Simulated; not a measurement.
# Bi2Cl4Cu2S2, r2SCAN +U: a self-consistent calculation at fixed positions

Program: an electronic-structure code (development build), plane waves with its own PAW datasets. The cell is a slab in vacuum. It was generated, and needn't be a real material.

## Input

Lengths are in Å, energies in eV and positions fractional. Keys for the starting density, mixing and convergence are left out.

```yaml
crystal:
  lattice:
    - [8.562643, 0.0, 0.0]
    - [-0.082956, -6.570664, 0.0]
    - [0.0, 0.0, 19.90482588]
  atoms:
    - { symbol: Bi, position: [0.777093, 0.505275, 0.49637423] }
    - { symbol: Bi, position: [0.276555, 0.753143, 0.57296788] }
    - { symbol: Cl, position: [0.447735, 0.405437, 0.50709918] }
    - { symbol: Cl, position: [0.953797, 0.8699, 0.56373018] }
    - { symbol: Cl, position: [0.566948, 0.852072, 0.56618219] }
    - { symbol: Cl, position: [0.078384, 0.404039, 0.50667512] }
    - { symbol: Cu, position: [0.509692, 0.034741, 0.44047742] }
    - { symbol: Cu, position: [0.996891, 0.050133, 0.43432614] }
    - { symbol: S, position: [0.758185, 0.143394, 0.42703212] }
    - { symbol: S, position: [0.242926, 0.935501, 0.4500684] }
kpoints:
  mp_grid: { grid: [2, 3, 1], shift: [0.5, 0.0, 0.0] }
magnetization:
  spin_polarized: false
scf:
  occupations: { method: fermi_dirac, width: 0.0103 }
  lower_state_search: "off"
hamiltonian:
  pseudopotentials: { kind: paw }
  xc: r2scan
  hubbard:
    projectors: all-electron-ortho-atomic
    sites: [{ species: Cu, l: d, u: 3.01, j: 0.73 }]
efield:
  axis: 3
  dipole_correction: true
basis:
  ecutwfc: 500
```

## Result

- Free energy: -44233.2728 eV per cell, -4423.3273 eV per atom (its zero depends on the PAW datasets)
- Energy extrapolated to zero smearing: -44233.2728 eV per cell
- Valence electrons: 108
- k-points at the start of the run: 3
- Spin: not polarised

Electrons near each atom are the smooth valence density's integral over a sphere (radii in Å: Bi 1.40, Cl 1.28, Cu 1.40, S 1.32). The spheres may overlap, only waves up to 11 Å⁻¹ are summed, and the values aren't ionic charges.

| Atom | Electrons |
|---|---|
| Bi 1 | 12.47 |
| Bi 2 | 12.51 |
| Cl 3 | 6.14 |
| Cl 4 | 6.17 |
| Cl 5 | 6.20 |
| Cl 6 | 6.16 |
| Cu 7 | 18.30 |
| Cu 8 | 18.50 |
| S 9 | 5.32 |
| S 10 | 5.23 |

Eigenvalues of the Hubbard occupation matrices (for one spin):

- Cu 7 3d: 0.95 0.98 0.99 1.00 1.00
- Cu 8 3d: 0.95 0.97 0.99 0.99 1.00

Long-wave Fourier components of the smooth valence density, as its integral over the cell times exp(-iG·r), in electrons:

| h k l | d, Å | Re | Im |
|---|---|---|---|
| 0 0 1 | 19.905 | -100 | -6.69 |
| 0 0 2 | 9.952 | 78.5 | 12.7 |
| 1 0 0 | 8.562 | 0.51 | 0.82 |
| 1 0 1 | 7.865 | 5.19 | -3.15 |
| 1 0 -1 | 7.865 | -6.02 | 0.49 |
| 0 0 3 | 6.635 | -49.0 | -17.3 |
| 0 1 0 | 6.571 | 27.6 | 4.09 |
| 1 0 2 | 6.491 | -9.36 | 5.70 |
| 1 0 -2 | 6.491 | 9.70 | -0.26 |
| 0 1 1 | 6.239 | -37.2 | -15.7 |
| 0 1 -1 | 6.239 | -10.1 | 9.77 |
| 0 1 2 | 5.483 | 36.5 | 23.1 |
| 0 1 -2 | 5.483 | -10.6 | -23.1 |
| 1 -1 0 | 5.245 | -12.3 | -1.78 |

This state isn't known to be the ground state.
